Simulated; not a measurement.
# BaSb2O6, revPBE with spin-orbit coupling: a self-consistent calculation at fixed positions

Program: an electronic-structure code (development build), plane waves with its own PAW datasets. The cell matches entry 2009658 of the Crystallography Open Database, at 1.019 times its volume per atom.

## Input

Lengths are in Å, energies in eV and positions fractional. Keys for the starting density, mixing and convergence are left out.

```yaml
crystal:
  lattice:
    - [2.66849, 4.621959, 0.0]
    - [-2.66849, 4.621959, 0.0]
    - [0.0, 0.0, 5.796455]
  atoms:
    - { symbol: Ba, position: [0.0, 0.0, 0.0] }
    - { symbol: Sb, position: [0.33333, 0.33334, 0.5] }
    - { symbol: Sb, position: [0.66667, 0.66666, 0.5] }
    - { symbol: O, position: [0.3875, 0.6125, 0.3159] }
    - { symbol: O, position: [0.0, 0.3875, 0.3159] }
    - { symbol: O, position: [0.6125, 0.0, 0.3159] }
    - { symbol: O, position: [0.0, 0.6125, 0.6841] }
    - { symbol: O, position: [0.6125, 0.3875, 0.6841] }
    - { symbol: O, position: [0.3875, 0.0, 0.6841] }
kpoints:
  mp_grid: { grid: [4, 4, 3], shift: [0.0, 0.0, 0.5] }
magnetization:
  noncollinear: true
  spin_orbit: true
scf:
  occupations: { method: fermi_dirac }
hamiltonian:
  pseudopotentials: { kind: paw_fr }
  xc: revpbe
basis:
  ecutwfc: 420
```

## Result

- Free energy: -22360.9135 eV per cell, -2484.5459 eV per atom (its zero depends on the PAW datasets)
- Energy extrapolated to zero smearing: -22360.9135 eV per cell
- Valence electrons: 76
- k-points at the start of the run: 9
- Spin: spinor wavefunctions, with every site's spin moment under 0.01 μB

Electrons near each atom are the smooth valence density's integral over a sphere (radii in Å: Ba 1.40, Sb 1.40, O 0.95). The spheres may overlap, only waves up to 11 Å⁻¹ are summed, and the values aren't ionic charges.

| Atom | Electrons |
|---|---|
| Ba 1 | 7.34 |
| Sb 2 | 14.14 |
| Sb 3 | 14.14 |
| O 4 | 5.80 |
| O 5 | 5.80 |
| O 6 | 5.80 |
| O 7 | 5.80 |
| O 8 | 5.80 |
| O 9 | 5.80 |

Long-wave Fourier components of the smooth valence density, as its integral over the cell times exp(-iG·r), in electrons:

| h k l | d, Å | Re | Im |
|---|---|---|---|
| 0 0 1 | 5.796 | -31.3 | 0.00 |
| 0 1 0 | 4.622 | -10.9 | 0.00 |
| 1 0 0 | 4.622 | -10.9 | 0.00 |
| 1 1 0 | 4.622 | -10.9 | 0.00 |
| 0 1 1 | 3.614 | 16.6 | 0.00 |
| 0 1 -1 | 3.614 | 16.6 | 0.00 |
| 1 0 1 | 3.614 | 16.6 | 0.00 |
| 1 0 -1 | 3.614 | 16.6 | 0.00 |
| 1 1 1 | 3.614 | 16.6 | 0.00 |
| 1 1 -1 | 3.614 | 16.6 | 0.00 |
| 0 0 2 | 2.898 | 2.24 | 0.00 |
| 1 2 0 | 2.668 | 7.12 | 0.00 |
| 1 -1 0 | 2.668 | 7.12 | 0.00 |
| 2 1 0 | 2.668 | 7.12 | 0.00 |

This state isn't known to be the ground state.
